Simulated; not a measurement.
# K2In2Te4, PBE: a self-consistent calculation at fixed positions

Program: an electronic-structure code (development build), plane waves with its own PAW datasets. The cell is strained, with displaced atoms. It was generated, and needn't be a real material.

## Input

Lengths are in Å, energies in eV and positions fractional. Keys for the starting density, mixing and convergence are left out.

```yaml
crystal:
  lattice:
    - [-4.197342, 4.160323, 3.780627]
    - [4.255563, -4.100082, 3.778252]
    - [4.319152, 4.221892, -3.709791]
  atoms:
    - { symbol: K, position: [0.247176, 0.254651, 0.00219] }
    - { symbol: K, position: [0.735584, 0.735171, 0.983933] }
    - { symbol: In, position: [0.752704, 0.278606, 0.505632] }
    - { symbol: In, position: [0.245775, 0.763415, 0.5052] }
    - { symbol: Te, position: [0.183606, 0.323277, 0.501608] }
    - { symbol: Te, position: [0.354841, 0.813995, 0.161729] }
    - { symbol: Te, position: [0.851696, 0.668658, 0.476049] }
    - { symbol: Te, position: [0.667704, 0.175106, 0.857234] }
kpoints:
  mp_grid: { grid: [3, 3, 3], shift: [0.5, 0.5, 0.5] }
magnetization:
  spin_polarized: false
scf:
  occupations: { method: fermi_dirac }
  lower_state_search: "off"
hamiltonian:
  pseudopotentials: { kind: paw }
  xc: pbe
basis:
  ecutwfc: 420
```

## Result

- Free energy: -42195.7331 eV per cell, -5274.4666 eV per atom (its zero depends on the PAW datasets)
- Energy extrapolated to zero smearing: -42195.7326 eV per cell
- Valence electrons: 108
- k-points at the start of the run: 14
- Spin: not polarised

Electrons near each atom are the smooth valence density's integral over a sphere (radii in Å: K 1.40, In 1.40, Te 1.40). The spheres may overlap, only waves up to 11 Å⁻¹ are summed, and the values aren't ionic charges.

| Atom | Electrons |
|---|---|
| K 1 | 7.83 |
| K 2 | 7.84 |
| In 3 | 11.44 |
| In 4 | 11.56 |
| Te 5 | 14.13 |
| Te 6 | 14.14 |
| Te 7 | 14.31 |
| Te 8 | 14.12 |

Long-wave Fourier components of the smooth valence density, as the integral over the cell of the density times exp(-iG·r), in electrons:

| h k l | d, Å | Re | Im |
|---|---|---|---|
| 0 0 1 | 6.079 | -18.7 | -1.48 |
| 1 -1 0 | 5.908 | -19.5 | -1.69 |
| 0 1 0 | 5.712 | -3.11 | 0.14 |
| 1 0 0 | 5.657 | -1.50 | -0.53 |
| 1 0 -1 | 5.626 | -5.60 | 2.71 |
| 0 1 -1 | 5.567 | -1.82 | -1.79 |
| 1 -1 -1 | 4.286 | 4.21 | 5.91 |
| 1 -1 1 | 4.189 | 6.94 | 5.40 |
| 1 1 -1 | 3.779 | 15.0 | -1.83 |
| 0 1 1 | 3.468 | 31.6 | 0.29 |
| 1 0 1 | 3.430 | -31.3 | 2.97 |
| 1 0 -2 | 3.409 | 34.3 | -2.30 |
| 1 -2 0 | 3.384 | -26.0 | 4.51 |
| 0 1 -2 | 3.371 | -27.1 | -2.33 |

This state isn't known to be the ground state.
